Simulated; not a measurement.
# Na2Se4As2K4, PBEsol: a self-consistent calculation at fixed positions

Program: an electronic-structure code (development build), plane waves with its own PAW datasets. The cell is a known structure type with other elements put in, at an estimated volume, with no exact symmetry. It was generated, and needn't be a real material.

## Input

Lengths are in Å, energies in eV and positions fractional. Keys for the starting density, mixing and convergence are left out.

```yaml
crystal:
  lattice:
    - [-0.0635661, -0.25286135, 6.98179952]
    - [6.62620074, 0.09750642, -0.06345365]
    - [3.45496286, 7.9467709, -3.80758941]
  atoms:
    - { symbol: Na, position: [0.221504, 0.018518, 0.953189] }
    - { symbol: Na, position: [0.75267, 0.957486, 0.012038] }
    - { symbol: Se, position: [0.601652, 0.613989, 0.218198] }
    - { symbol: Se, position: [0.33071, 0.391807, 0.755717] }
    - { symbol: Se, position: [0.905904, 0.835957, 0.808557] }
    - { symbol: Se, position: [0.058508, 0.20729, 0.188547] }
    - { symbol: As, position: [0.71122, 0.5347, 0.975236] }
    - { symbol: As, position: [0.215664, 0.479249, 0.008495] }
    - { symbol: K, position: [0.834129, 0.409109, 0.663655] }
    - { symbol: K, position: [0.19078, 0.600841, 0.354037] }
    - { symbol: K, position: [0.687562, 0.071184, 0.308216] }
    - { symbol: K, position: [0.335857, 0.913804, 0.643247] }
kpoints:
  mp_grid: { grid: [3, 3, 3], shift: [0.5, 0.0, 0.5] }
magnetization:
  spin_polarized: false
scf:
  occupations: { method: fermi_dirac }
  lower_state_search: "off"
hamiltonian:
  pseudopotentials: { kind: paw }
  xc: pbesol
basis:
  ecutwfc: 420
```

## Result

- Free energy: -40343.9454 eV per cell, -3361.9955 eV per atom (its zero depends on the PAW datasets)
- Energy extrapolated to zero smearing: -40343.8009 eV per cell
- Valence electrons: 148
- k-points at the start of the run: 14
- Spin: not polarised

Electrons near each atom are the smooth valence density's integral over a sphere (radii in Å: Na 1.40, Se 1.40, As 1.40, K 1.40). The spheres may overlap, only waves up to 11 Å⁻¹ are summed, and the values aren't ionic charges.

| Atom | Electrons |
|---|---|
| Na 1 | 8.37 |
| Na 2 | 8.29 |
| Se 3 | 14.87 |
| Se 4 | 14.90 |
| Se 5 | 14.96 |
| Se 6 | 14.95 |
| As 7 | 13.73 |
| As 8 | 13.77 |
| K 9 | 7.84 |
| K 10 | 7.84 |
| K 11 | 7.82 |
| K 12 | 7.84 |

Long-wave Fourier components of the smooth valence density, as its integral over the cell times exp(-iG·r), in electrons:

| h k l | d, Å | Re | Im |
|---|---|---|---|
| 0 0 1 | 7.754 | 42.0 | 2.96 |
| 1 0 -1 | 6.534 | -1.73 | 1.32 |
| 1 0 0 | 6.190 | 7.80 | -1.16 |
| 0 1 1 | 6.153 | -13.8 | 2.71 |
| 0 1 0 | 6.031 | -20.7 | 2.18 |
| 1 -1 -1 | 4.842 | 2.81 | -0.28 |
| 1 1 0 | 4.760 | -4.49 | -1.06 |
| 1 0 -2 | 4.303 | 3.42 | -4.24 |
| 1 -1 -2 | 4.244 | -30.6 | -11.6 |
| 0 1 2 | 4.131 | -13.5 | 9.19 |
| 1 1 -1 | 4.111 | 16.3 | 3.68 |
| 0 1 -1 | 4.021 | -2.27 | -0.06 |
| 1 0 1 | 4.015 | 15.3 | 7.35 |
| 1 1 1 | 4.004 | -29.1 | -6.68 |

This state isn't known to be the ground state.
